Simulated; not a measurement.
# BiNaBa4O8, a composed functional: a self-consistent calculation at fixed positions

Program: an electronic-structure code (development build), plane waves with its own PAW datasets. The cell is a slab in vacuum. It was generated, and needn't be a real material.

## Input

Lengths are in Å, energies in eV and positions fractional. Keys for the starting density, mixing and convergence are left out.

```yaml
crystal:
  lattice:
    - [6.162511, 0.0, 0.0]
    - [-0.109742, 6.257658, 0.0]
    - [0.0, 0.0, 18.750418]
  atoms:
    - { symbol: Bi, position: [0.477811, 0.487669, 0.365655] }
    - { symbol: Na, position: [0.989841, 0.004423, 0.366884] }
    - { symbol: Ba, position: [0.035632, 0.424513, 0.046952] }
    - { symbol: Ba, position: [0.530273, 0.959359, 0.044789] }
    - { symbol: Ba, position: [0.519617, 0.992941, 0.264481] }
    - { symbol: Ba, position: [0.012241, 0.492144, 0.269461] }
    - { symbol: O, position: [0.019507, 0.996038, 0.236067] }
    - { symbol: O, position: [0.553746, 0.459689, 0.068029] }
    - { symbol: O, position: [0.046859, 0.947413, 0.158916] }
    - { symbol: O, position: [0.528787, 0.463307, 0.148938] }
    - { symbol: O, position: [0.74007, 0.719163, 0.368551] }
    - { symbol: O, position: [0.231603, 0.740215, 0.364514] }
    - { symbol: O, position: [0.258965, 0.269617, 0.363577] }
    - { symbol: O, position: [0.738839, 0.265957, 0.368884] }
kpoints:
  mp_grid: { grid: [3, 3, 1], shift: [0.0, 0.0, 0.0] }
magnetization:
  spin_polarized: false
scf:
  occupations: { method: fermi_dirac }
  lower_state_search: "off"
hamiltonian:
  pseudopotentials: { kind: paw }
  xc:
    exchange: { pbe: { weight: 1.0, kappa: 1.3, mu: 0.2707 } }
    correlation: pbesol
basis:
  ecutwfc: 420
```

## Result

- Free energy: -42688.1234 eV per cell, -3049.1517 eV per atom (its zero depends on the PAW datasets)
- Energy extrapolated to zero smearing: -42688.0547 eV per cell
- Valence electrons: 112
- k-points at the start of the run: 5
- Spin: not polarised

Electrons near each atom are the smooth valence density's integral over a sphere (radii in Å: Bi 1.40, Na 1.40, Ba 1.40, O 0.95). The spheres may overlap, only waves up to 11 Å⁻¹ are summed, and the values aren't ionic charges.

| Atom | Electrons |
|---|---|
| Bi 1 | 13.10 |
| Na 2 | 8.41 |
| Ba 3 | 7.27 |
| Ba 4 | 7.27 |
| Ba 5 | 7.31 |
| Ba 6 | 7.36 |
| O 7 | 5.60 |
| O 8 | 5.55 |
| O 9 | 5.53 |
| O 10 | 5.51 |
| O 11 | 5.52 |
| O 12 | 5.53 |
| O 13 | 5.68 |
| O 14 | 5.55 |

Long-wave Fourier components of the smooth valence density, as its integral over the cell times exp(-iG·r), in electrons:

| h k l | d, Å | Re | Im |
|---|---|---|---|
| 0 0 1 | 18.750 | -2.78 | -78.3 |
| 0 0 2 | 9.375 | -13.5 | 23.6 |
| 0 1 0 | 6.258 | -6.15 | -3.36 |
| 0 0 3 | 6.250 | 38.9 | -25.4 |
| 1 0 0 | 6.162 | -4.08 | -0.51 |
| 0 1 1 | 5.936 | -0.78 | -0.03 |
| 0 1 -1 | 5.936 | 1.80 | -3.20 |
| 1 0 1 | 5.854 | -3.33 | 1.22 |
| 1 0 -1 | 5.854 | -0.74 | 1.84 |
| 0 1 2 | 5.205 | -8.37 | -5.50 |
| 0 1 -2 | 5.205 | -7.89 | 1.02 |
| 1 0 2 | 5.149 | -7.29 | 2.38 |
| 1 0 -2 | 5.149 | -10.3 | 2.77 |
| 0 0 4 | 4.688 | -27.4 | -21.3 |

This state isn't known to be the ground state.
